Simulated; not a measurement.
# Fe3Si, r2SCAN: a self-consistent calculation at fixed positions

Program: an electronic-structure code (development build), plane waves with its own PAW datasets. The cell matches entry 9014751 of the Crystallography Open Database, at 0.981 times its volume per atom.

## Input

Lengths are in Å, energies in eV and positions fractional. Keys for the starting density, mixing and convergence are left out.

```yaml
crystal:
  lattice:
    - [0.0, 2.80366814, 2.80366814]
    - [2.80366814, 0.0, 2.80366814]
    - [2.80366814, 2.80366814, 0.0]
  atoms:
    - { symbol: Fe, position: [0.5, 0.5, 0.5] }
    - { symbol: Fe, position: [0.25, 0.25, 0.25] }
    - { symbol: Fe, position: [0.75, 0.75, 0.75] }
    - { symbol: Si, position: [0.0, 0.0, 0.0] }
kpoints:
  mp_grid: { grid: [6, 6, 6], shift: [0.0, 0.0, 0.0] }
magnetization:
  spin_polarized: false
scf:
  occupations: { method: fermi_dirac, width: 0.1477 }
  lower_state_search: "off"
hamiltonian:
  pseudopotentials: { kind: paw }
  xc: r2scan
basis:
  ecutwfc: 500
```

## Result

- Free energy: -14095.5986 eV per cell, -3523.8996 eV per atom (its zero depends on the PAW datasets)
- Energy extrapolated to zero smearing: -14095.3392 eV per cell
- Valence electrons: 52
- k-points at the start of the run: 16
- Spin: not polarised

Electrons near each atom are the smooth valence density's integral over a sphere (radii in Å: Fe 1.40, Si 1.40). The spheres may overlap, only waves up to 11 Å⁻¹ are summed, and the values aren't ionic charges.

| Atom | Electrons |
|---|---|
| Fe 1 | 16.18 |
| Fe 2 | 16.26 |
| Fe 3 | 16.26 |
| Si 4 | 3.91 |

Long-wave Fourier components of the smooth valence density, as its integral over the cell times exp(-iG·r), in electrons:

| h k l | d, Å | Re | Im |
|---|---|---|---|
| 0 0 1 | 3.237 | -10.6 | 0.00 |
| 0 1 0 | 3.237 | -10.6 | 0.00 |
| 1 0 0 | 3.237 | -10.6 | 0.00 |
| 1 1 1 | 3.237 | -10.6 | 0.00 |
| 0 1 1 | 2.804 | -10.2 | 0.00 |
| 1 0 1 | 2.804 | -10.2 | 0.00 |
| 1 1 0 | 2.804 | -10.2 | 0.00 |
| 0 1 -1 | 1.982 | 24.8 | 0.00 |
| 1 0 -1 | 1.982 | 24.8 | 0.00 |
| 1 1 2 | 1.982 | 24.8 | 0.00 |
| 1 2 1 | 1.982 | 24.8 | 0.00 |
| 1 -1 0 | 1.982 | 24.8 | 0.00 |
| 2 1 1 | 1.982 | 24.8 | 0.00 |
| 0 1 2 | 1.691 | -7.15 | 0.00 |

This state isn't known to be the ground state.
